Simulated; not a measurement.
# Ir8Cm4, PBE: a self-consistent calculation at fixed positions

Program: an electronic-structure code (development build), plane waves with its own PAW datasets. The cell matches entry 1524325 of the Crystallography Open Database, at 1.020 times its volume per atom.

## Input

Lengths are in Å, energies in eV and positions fractional. Keys for the starting density, mixing and convergence are left out.

```yaml
crystal:
  lattice:
    - [0.0, 3.80594067, 3.80594067]
    - [7.61188134, 0.0, 7.61188134]
    - [3.80594067, 3.80594067, 0.0]
  atoms:
    - { symbol: Ir, position: [0.625, 0.3125, 0.625], spin: 1.0 }
    - { symbol: Ir, position: [0.625, 0.8125, 0.625], spin: -1.0 }
    - { symbol: Ir, position: [0.125, 0.3125, 0.625], spin: 1.0 }
    - { symbol: Ir, position: [0.125, 0.8125, 0.625], spin: -1.0 }
    - { symbol: Ir, position: [0.625, 0.3125, 0.125], spin: 1.0 }
    - { symbol: Ir, position: [0.625, 0.8125, 0.125], spin: -1.0 }
    - { symbol: Ir, position: [0.625, 0.0625, 0.625], spin: 1.0 }
    - { symbol: Ir, position: [0.625, 0.5625, 0.625], spin: -1.0 }
    - { symbol: Cm, position: [0.0, 0.0, 0.0], spin: 7.0 }
    - { symbol: Cm, position: [0.0, 0.5, 0.0], spin: -7.0 }
    - { symbol: Cm, position: [0.25, 0.125, 0.25], spin: 7.0 }
    - { symbol: Cm, position: [0.25, 0.625, 0.25], spin: -7.0 }
kpoints:
  mp_grid: { grid: [4, 2, 4], shift: [0.0, 0.5, 0.0] }
magnetization:
  spin_polarized: true
scf:
  occupations: { method: fermi_dirac }
hamiltonian:
  pseudopotentials: { kind: paw }
  xc: pbe
basis:
  ecutwfc: 420
```

## Result

- Free energy: -160268.0357 eV per cell, -13355.6696 eV per atom (its zero depends on the PAW datasets)
- Energy extrapolated to zero smearing: -160267.9016 eV per cell
- Valence electrons: 208
- k-points at the start of the run: 5
- Spin: collinear

Electrons near each atom are the smooth valence density's integral over a sphere (radii in Å: Ir 1.40, Cm 1.40). The spheres may overlap, only waves up to 11 Å⁻¹ are summed, and the values aren't ionic charges. The spin moments are the program's own, from other spheres that don't overlap.

| Atom | Electrons | Spin moment, μB |
|---|---|---|
| Ir 1 | 16.10 | 0.00 |
| Ir 2 | 16.10 | 0.00 |
| Ir 3 | 16.10 | 0.00 |
| Ir 4 | 16.10 | 0.00 |
| Ir 5 | 16.10 | 0.00 |
| Ir 6 | 16.10 | 0.00 |
| Ir 7 | 16.10 | -0.02 |
| Ir 8 | 16.10 | 0.02 |
| Cm 9 | 15.47 | 6.65 |
| Cm 10 | 15.47 | -6.65 |
| Cm 11 | 15.47 | 6.65 |
| Cm 12 | 15.47 | -6.65 |

Long-wave Fourier components of the smooth valence density, as its integral over the cell times exp(-iG·r), in electrons:

| h k l | d, Å | Re | Im |
|---|---|---|---|
| 0 2 0 | 4.395 | -11.1 | 11.1 |
| 1 0 0 | 4.395 | -11.1 | 11.1 |
| 1 2 1 | 4.395 | -11.1 | -11.1 |
| 0 0 1 | 4.395 | -11.1 | 11.1 |
| 1 -2 0 | 2.691 | 33.5 | 0.00 |
| 0 2 -1 | 2.691 | 33.5 | 0.00 |
| 1 0 -1 | 2.691 | 33.5 | 0.00 |
| 1 2 2 | 2.691 | 33.5 | 0.00 |
| 1 4 1 | 2.691 | 33.5 | 0.00 |
| 2 2 1 | 2.691 | 33.5 | 0.00 |
| 0 2 2 | 2.295 | 34.0 | 34.0 |
| 0 4 1 | 2.295 | 34.0 | 34.0 |
| 1 0 2 | 2.295 | 34.0 | 34.0 |
| 1 2 -1 | 2.295 | 34.0 | -34.0 |

A later search on this cell and these settings reached a state 2.2 meV per atom lower, so the state above isn't the ground state. An open f shell has many self-consistent states, and a run often ends in a higher one.
